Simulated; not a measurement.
# F4Co2, r2SCAN +U: a self-consistent calculation at fixed positions

Program: an electronic-structure code (development build), plane waves with its own PAW datasets. The cell is a known structure type with other elements put in, then strained and with its atoms displaced. It was generated, and needn't be a real material. It carries a charge of -1 e.

## Input

Lengths are in Å, energies in eV and positions fractional. Keys for the starting density, mixing and convergence are left out.

```yaml
crystal:
  lattice:
    - [4.893986, -0.051789, 0.123072]
    - [-0.051789, 4.682641, -0.084149]
    - [0.083833, -0.05732, 3.256132]
  atoms:
    - { symbol: F, position: [0.305844, 0.308561, 0.996014] }
    - { symbol: F, position: [0.198115, 0.800169, 0.491818] }
    - { symbol: F, position: [0.70117, 0.692483, 0.972718] }
    - { symbol: F, position: [0.801135, 0.195896, 0.498352] }
    - { symbol: Co, position: [0.00031, 0.003907, 0.000857] }
    - { symbol: Co, position: [0.510492, 0.503452, 0.525012] }
kpoints:
  mp_grid: { grid: [4, 4, 6], shift: [0.5, 0.0, 0.0] }
magnetization:
  spin_polarized: true
scf:
  occupations: { method: fermi_dirac }
hamiltonian:
  pseudopotentials: { kind: paw }
  xc: r2scan
  hubbard:
    projectors: all-electron-ortho-atomic
    sites: [{ species: Co, l: d, u_eff: 4.06 }]
    double_counting: amf
total_charge: -1
basis:
  ecutwfc: 500
```

## Result

- Free energy: -13499.9802 eV per cell, -2249.9967 eV per atom (its zero depends on the PAW datasets)
- Energy extrapolated to zero smearing: -13499.9349 eV per cell
- Valence electrons: 63
- k-points at the start of the run: 48
- Spin: collinear
- Total spin moment of the cell: about -3.0 μB

Electrons near each atom are the smooth valence density's integral over a sphere (radii in Å: F 0.96, Co 1.39). The spheres may overlap, only waves up to 11 Å⁻¹ are summed, and the values aren't ionic charges. The spin moments are the program's own, from other spheres that don't overlap.

| Atom | Electrons | Spin moment, μB |
|---|---|---|
| F 1 | 6.80 | -0.03 |
| F 2 | 6.78 | -0.02 |
| F 3 | 6.81 | -0.02 |
| F 4 | 6.79 | -0.02 |
| Co 5 | 16.50 | -1.37 |
| Co 6 | 16.59 | -1.29 |

Long-wave Fourier components of the smooth valence density, as the integral over the cell of the density times exp(-iG·r), in electrons:

| h k l | d, Å | Re | Im |
|---|---|---|---|
| 1 0 0 | 4.888 | -0.02 | 1.03 |
| 0 1 0 | 4.680 | -0.42 | 0.02 |
| 1 -1 0 | 3.415 | 28.9 | -0.42 |
| 1 1 0 | 3.347 | 28.9 | -1.10 |
| 0 0 1 | 3.252 | 0.10 | 2.74 |
| 1 0 1 | 2.772 | 16.2 | -3.21 |
| 0 1 -1 | 2.715 | 17.2 | 1.75 |
| 1 0 -1 | 2.647 | 17.9 | 1.51 |
| 0 1 1 | 2.628 | 16.0 | -2.99 |
| 2 0 0 | 2.444 | 7.08 | -1.23 |
| 1 -1 1 | 2.429 | 17.3 | 3.38 |
| 1 1 1 | 2.343 | -15.7 | 1.39 |
| 0 2 0 | 2.340 | 7.52 | -1.16 |
| 1 1 -1 | 2.321 | -16.6 | 0.10 |

This state isn't known to be the ground state.
